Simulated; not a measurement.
# CaTiO3, HSE06: a self-consistent calculation at fixed positions

Program: an electronic-structure code (development build), plane waves with its own PAW datasets. The cell is strained, with displaced atoms. It was generated, and needn't be a real material.

## Input

Lengths are in Å, energies in eV and positions fractional. Keys for the starting density, mixing and convergence are left out.

```yaml
crystal:
  lattice:
    - [2.677785, 2.687884, -0.016719]
    - [2.659551, -2.669866, -0.004466]
    - [0.015092, 0.008624, -3.822282]
  atoms:
    - { symbol: Ca, position: [0.512242, 0.489191, 0.003347] }
    - { symbol: Ti, position: [0.005353, 0.017305, 0.505594], spin: 1.0 }
    - { symbol: O, position: [0.985489, 0.0173, 0.015674] }
    - { symbol: O, position: [0.490137, 0.9783, 0.490979] }
    - { symbol: O, position: [0.034938, 0.495415, 0.513498] }
kpoints:
  mp_grid: { grid: [3, 3, 3], shift: [0, 0, 0] }
magnetization:
  spin_polarized: true
scf:
  occupations: { method: fermi_dirac }
hamiltonian:
  pseudopotentials: { kind: paw }
  xc: hse06
basis:
  ecutwfc: 420
```

## Result

The hybrid ran on the mesh above. Its free energy and density were then corrected to a 5×5×5 mesh, by adding the change that a PBE run showed between the two meshes.

- Free energy: -6026.5763 eV per cell, -1205.3153 eV per atom (its zero depends on the PAW datasets)
- Valence electrons: 40
- k-points at the start of the run: 14
- Spin: collinear, with every site's spin moment under 0.01 μB

Electrons near each atom are the smooth valence density's integral over a sphere (radii in Å: Ca 1.40, Ti 1.40, O 0.95). The spheres may overlap, only waves up to 11 Å⁻¹ are summed, and the values aren't ionic charges.

| Atom | Electrons |
|---|---|
| Ca 1 | 8.36 |
| Ti 2 | 12.62 |
| O 3 | 5.83 |
| O 4 | 5.83 |
| O 5 | 5.85 |

Long-wave Fourier components of the smooth valence density, as its integral over the cell times exp(-iG·r), in electrons:

| h k l | d, Å | Re | Im |
|---|---|---|---|
| 0 0 1 | 3.822 | -6.85 | -0.21 |
| 1 0 0 | 3.794 | 6.72 | -0.74 |
| 0 1 0 | 3.768 | 6.72 | -1.38 |
| 1 0 1 | 2.705 | -7.17 | 2.70 |
| 0 1 1 | 2.687 | -7.28 | -1.22 |
| 1 0 -1 | 2.681 | -7.35 | 1.67 |
| 0 1 -1 | 2.680 | -7.29 | 0.14 |
| 1 -1 0 | 2.679 | 7.30 | 1.96 |
| 1 1 0 | 2.669 | 7.37 | -1.09 |
| 1 -1 1 | 2.198 | 8.91 | -1.74 |
| 1 1 1 | 2.196 | 8.97 | 0.36 |
| 1 -1 -1 | 2.189 | 8.89 | -1.08 |
| 1 1 -1 | 2.180 | 9.03 | 1.04 |
| 0 0 2 | 1.911 | 16.3 | -1.18 |

This state isn't known to be the ground state. A hybrid can settle in a wrong state on a partly filled d or f shell, so these values are doubtful.
